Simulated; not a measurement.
# I2La4, PBE: a self-consistent calculation at fixed positions

Program: an electronic-structure code (development build), plane waves with its own PAW datasets. The cell is a known structure type with other elements put in, at an estimated volume. It was generated, and needn't be a real material.

## Input

Lengths are in Å, energies in eV and positions fractional. Keys for the starting density, mixing and convergence are left out.

```yaml
crystal:
  lattice:
    - [0.0, 4.894494, 0.0]
    - [4.894494, 0.0, 0.0]
    - [2.447247, 2.447247, -9.568001]
  atoms:
    - { symbol: I, position: [0.1377, 0.1377, 0.7246] }
    - { symbol: I, position: [0.8623, 0.8623, 0.2754] }
    - { symbol: La, position: [0.5, 0.0, 0.0] }
    - { symbol: La, position: [0.0, 0.5, 0.0] }
    - { symbol: La, position: [0.3203, 0.3203, 0.3594] }
    - { symbol: La, position: [0.6797, 0.6797, 0.6406] }
kpoints:
  mp_grid: { grid: [4, 4, 2], shift: [0.5, 0.5, 0.0] }
magnetization:
  spin_polarized: false
scf:
  occupations: { method: fermi_dirac }
  lower_state_search: "off"
hamiltonian:
  pseudopotentials: { kind: paw }
  xc: pbe
basis:
  ecutwfc: 420
```

## Result

- Free energy: -40029.2156 eV per cell, -6671.5359 eV per atom (its zero depends on the PAW datasets)
- Energy extrapolated to zero smearing: -40029.0745 eV per cell
- Valence electrons: 78
- k-points at the start of the run: 12
- Spin: not polarised

Electrons near each atom are the smooth valence density's integral over a sphere (radii in Å: I 1.40, La 1.40). The spheres may overlap, only waves up to 11 Å⁻¹ are summed, and the values aren't ionic charges.

| Atom | Electrons |
|---|---|
| I 1 | 15.06 |
| I 2 | 15.06 |
| La 3 | 8.29 |
| La 4 | 8.29 |
| La 5 | 8.15 |
| La 6 | 8.15 |

Long-wave Fourier components of the smooth valence density, as its integral over the cell times exp(-iG·r), in electrons:

| h k l | d, Å | Re | Im |
|---|---|---|---|
| 0 0 1 | 9.568 | 2.16 | 0.00 |
| 0 0 2 | 4.784 | -13.9 | 0.00 |
| 0 1 0 | 4.742 | 11.3 | 0.00 |
| 0 1 1 | 4.742 | 11.3 | 0.00 |
| 1 0 0 | 4.742 | 11.3 | 0.00 |
| 1 0 1 | 4.742 | 11.3 | 0.00 |
| 0 1 2 | 3.883 | -9.79 | 0.00 |
| 0 1 -1 | 3.883 | -9.79 | 0.00 |
| 1 0 2 | 3.883 | -9.79 | 0.00 |
| 1 0 -1 | 3.883 | -9.79 | 0.00 |
| 1 1 1 | 3.461 | 22.6 | 0.00 |
| 1 -1 0 | 3.461 | 22.6 | 0.00 |
| 1 1 0 | 3.255 | -18.0 | 0.00 |
| 1 1 2 | 3.255 | -18.0 | 0.00 |

This state isn't known to be the ground state.
